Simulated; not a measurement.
# BaMo2, PBE: a self-consistent calculation at fixed positions

Program: an electronic-structure code (development build), plane waves with its own PAW datasets. The cell is a known structure type with other elements put in, at an estimated volume. It was generated, and needn't be a real material.

## Input

Lengths are in Å, energies in eV and positions fractional. Keys for the starting density, mixing and convergence are left out.

```yaml
crystal:
  lattice:
    - [2.166266, 3.752083, 0.0]
    - [-2.166266, 3.752083, 0.0]
    - [0.0, 0.0, 5.165139]
  atoms:
    - { symbol: Ba, position: [0.0, 0.0, 0.5] }
    - { symbol: Mo, position: [0.6667, 0.6666, 0.89694] }
    - { symbol: Mo, position: [0.3333, 0.3334, 0.10306] }
kpoints:
  mp_grid: { grid: [5, 5, 4], shift: [0.0, 0.0, 0.5] }
magnetization:
  spin_polarized: false
scf:
  occupations: { method: gaussian, width: 0.0115 }
  lower_state_search: "off"
hamiltonian:
  pseudopotentials: { kind: paw }
  xc: pbe
basis:
  ecutwfc: 420
```

## Result

- Free energy: -15857.4531 eV per cell, -5285.8177 eV per atom (its zero depends on the PAW datasets)
- Energy extrapolated to zero smearing: -15857.4531 eV per cell
- Valence electrons: 38
- k-points at the start of the run: 30
- Spin: not polarised

Electrons near each atom are the smooth valence density's integral over a sphere (radii in Å: Ba 1.40, Mo 1.40). The spheres may overlap, only waves up to 11 Å⁻¹ are summed, and the values aren't ionic charges.

| Atom | Electrons |
|---|---|
| Ba 1 | 7.45 |
| Mo 2 | 12.52 |
| Mo 3 | 12.52 |

Long-wave Fourier components of the smooth valence density, as its integral over the cell times exp(-iG·r), in electrons:

| h k l | d, Å | Re | Im |
|---|---|---|---|
| 0 0 1 | 5.165 | 11.4 | 0.00 |
| 1 0 0 | 3.752 | -4.58 | 0.00 |
| 1 1 0 | 3.752 | -4.58 | 0.00 |
| 0 1 0 | 3.752 | -4.59 | 0.00 |
| 1 0 1 | 3.036 | -17.7 | 0.00 |
| 1 0 -1 | 3.036 | -1.71 | 0.00 |
| 1 1 1 | 3.036 | -1.71 | 0.00 |
| 1 1 -1 | 3.036 | -17.7 | 0.00 |
| 0 1 1 | 3.036 | -17.7 | 0.00 |
| 0 1 -1 | 3.036 | -1.72 | 0.00 |
| 0 0 2 | 2.583 | 6.13 | 0.00 |
| 2 1 0 | 2.166 | 11.4 | 0.00 |
| 1 2 0 | 2.166 | 11.4 | 0.00 |
| 1 -1 0 | 2.166 | 11.4 | 0.00 |

This state isn't known to be the ground state.
